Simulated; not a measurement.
# Ca2O7K2Sr, a composed functional: a self-consistent calculation at fixed positions

Program: an electronic-structure code (development build), plane waves with its own PAW datasets. The cell is a known structure type with other elements put in, then strained and with its atoms displaced. It was generated, and needn't be a real material.

## Input

Lengths are in Å, energies in eV and positions fractional. Keys for the starting density, mixing and convergence are left out.

```yaml
crystal:
  lattice:
    - [-0.03934, 4.246272, -0.024209]
    - [4.301406, -0.03934, 0.045956]
    - [2.005443, 2.169625, -11.202825]
  atoms:
    - { symbol: Ca, position: [0.404642, 0.400682, 0.191546] }
    - { symbol: Ca, position: [0.602225, 0.60421, 0.802794] }
    - { symbol: O, position: [0.686061, 0.685485, 0.637215] }
    - { symbol: O, position: [0.330314, 0.313628, 0.361815] }
    - { symbol: O, position: [0.502289, 0.501746, 0.000612] }
    - { symbol: O, position: [0.091039, 0.590217, 0.827624] }
    - { symbol: O, position: [0.5804, 0.08401, 0.830819] }
    - { symbol: O, position: [0.918889, 0.412754, 0.170851] }
    - { symbol: O, position: [0.413118, 0.913244, 0.169554] }
    - { symbol: K, position: [0.202035, 0.206561, 0.612671] }
    - { symbol: K, position: [0.805151, 0.802272, 0.385146] }
    - { symbol: Sr, position: [0.999412, 0.996996, 0.999437] }
kpoints:
  mp_grid: { grid: [4, 4, 2], shift: [0.5, 0.5, 0.5] }
magnetization:
  spin_polarized: false
scf:
  occupations: { method: fermi_dirac }
  lower_state_search: "off"
hamiltonian:
  pseudopotentials: { kind: paw }
  xc: { exchange: r2scan, correlation: pbesol }
basis:
  ecutwfc: 500
```

## Result

- Free energy: -14287.8261 eV per cell, -1190.6522 eV per atom (its zero depends on the PAW datasets)
- Energy extrapolated to zero smearing: -14287.5225 eV per cell
- Valence electrons: 90
- k-points at the start of the run: 16
- Spin: not polarised

Electrons near each atom are the smooth valence density's integral over a sphere (radii in Å: Ca 1.40, O 0.95, K 1.40, Sr 1.40). The spheres may overlap, only waves up to 11 Å⁻¹ are summed, and the values aren't ionic charges.

| Atom | Electrons |
|---|---|
| Ca 1 | 9.40 |
| Ca 2 | 9.45 |
| O 3 | 5.54 |
| O 4 | 5.51 |
| O 5 | 5.43 |
| O 6 | 5.50 |
| O 7 | 5.49 |
| O 8 | 5.50 |
| O 9 | 5.49 |
| K 10 | 7.81 |
| K 11 | 7.81 |
| Sr 12 | 7.91 |

Long-wave Fourier components of the smooth valence density, as its integral over the cell times exp(-iG·r), in electrons:

| h k l | d, Å | Re | Im |
|---|---|---|---|
| 0 0 1 | 11.211 | 12.5 | 0.03 |
| 0 0 2 | 5.606 | -11.4 | -0.46 |
| 0 1 0 | 4.240 | -10.7 | 0.41 |
| 0 1 1 | 4.206 | -10.5 | 0.16 |
| 1 0 1 | 4.180 | -10.1 | -0.10 |
| 1 0 0 | 4.163 | -11.2 | 0.03 |
| 0 1 -1 | 3.763 | 4.54 | 0.34 |
| 0 0 3 | 3.737 | -5.65 | -0.50 |
| 1 0 2 | 3.710 | 3.00 | -0.12 |
| 0 1 2 | 3.693 | 2.97 | 0.54 |
| 1 0 -1 | 3.674 | 3.55 | -0.30 |
| 0 1 -2 | 3.138 | 14.8 | -1.19 |
| 1 0 3 | 3.101 | 14.1 | 1.15 |
| 0 1 3 | 3.071 | 14.3 | 0.53 |

This state isn't known to be the ground state.
